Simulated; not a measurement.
# Sr4Pt4Al2, PBE0: a self-consistent calculation at fixed positions

Program: an electronic-structure code (development build), plane waves with its own PAW datasets. The cell is a known structure type with other elements put in, at an estimated volume. It was generated, and needn't be a real material.

## Input

Lengths are in Å, energies in eV and positions fractional. Keys for the starting density, mixing and convergence are left out.

```yaml
crystal:
  lattice:
    - [-5.300458, 0.0, 3.07594]
    - [5.300458, 0.0, 3.07594]
    - [0.0, 7.93066, 3.07594]
  atoms:
    - { symbol: Sr, position: [0.30638, 0.6416, 0.09872] }
    - { symbol: Sr, position: [0.74032, 0.4051, 0.90128] }
    - { symbol: Sr, position: [0.3916, 0.55638, 0.59872] }
    - { symbol: Sr, position: [0.1551, 0.99032, 0.40128] }
    - { symbol: Pt, position: [0.74642, 0.069, 0.24458] }
    - { symbol: Pt, position: [0.31358, 0.991, 0.75542] }
    - { symbol: Pt, position: [0.819, 0.99642, 0.74458] }
    - { symbol: Pt, position: [0.741, 0.56358, 0.25542] }
    - { symbol: Al, position: [0.0, 0.0, 0.0] }
    - { symbol: Al, position: [0.75, 0.25, 0.5] }
kpoints:
  mp_grid: { grid: [2, 2, 2], shift: [0, 0, 0] }
magnetization:
  spin_polarized: false
scf:
  occupations: { method: fermi_dirac }
hamiltonian:
  pseudopotentials: { kind: paw }
  xc: pbe0
basis:
  ecutwfc: 420
```

## Result

The hybrid ran on the mesh above. Its free energy and density were then corrected to a 4×4×3 mesh, by adding the change that a PBE run showed between the two meshes.

- Free energy: -65360.8789 eV per cell, -6536.0879 eV per atom (its zero depends on the PAW datasets)
- Valence electrons: 118
- k-points at the start of the run: 5
- Spin: not polarised

Electrons near each atom are the smooth valence density's integral over a sphere (radii in Å: Sr 1.40, Pt 1.40, Al 1.40). The spheres may overlap, only waves up to 11 Å⁻¹ are summed, and the values aren't ionic charges.

| Atom | Electrons |
|---|---|
| Sr 1 | 8.01 |
| Sr 2 | 8.01 |
| Sr 3 | 8.01 |
| Sr 4 | 8.01 |
| Pt 5 | 16.95 |
| Pt 6 | 16.95 |
| Pt 7 | 16.95 |
| Pt 8 | 16.95 |
| Al 9 | 2.13 |
| Al 10 | 2.13 |

Long-wave Fourier components of the smooth valence density, as its integral over the cell times exp(-iG·r), in electrons:

| h k l | d, Å | Re | Im |
|---|---|---|---|
| 0 1 0 | 5.045 | 21.6 | 3.51 |
| 0 1 1 | 5.045 | -3.51 | 21.6 |
| 1 0 0 | 5.045 | -3.51 | 21.6 |
| 1 0 1 | 5.045 | 21.6 | 3.51 |
| 1 -1 1 | 4.407 | -9.00 | 0.00 |
| 1 -1 -1 | 4.407 | -9.00 | 0.00 |
| 0 0 2 | 3.965 | -43.4 | 0.00 |
| 0 1 2 | 3.750 | -19.3 | 7.46 |
| 0 1 -1 | 3.750 | -7.46 | -19.3 |
| 1 0 2 | 3.750 | -7.46 | -19.3 |
| 1 0 -1 | 3.750 | -19.3 | 7.46 |
| 1 -1 2 | 3.175 | 18.8 | -0.01 |
| 1 -1 -2 | 3.175 | -18.8 | -0.01 |
| 1 -2 0 | 3.009 | -6.44 | 6.34 |

This state isn't known to be the ground state.
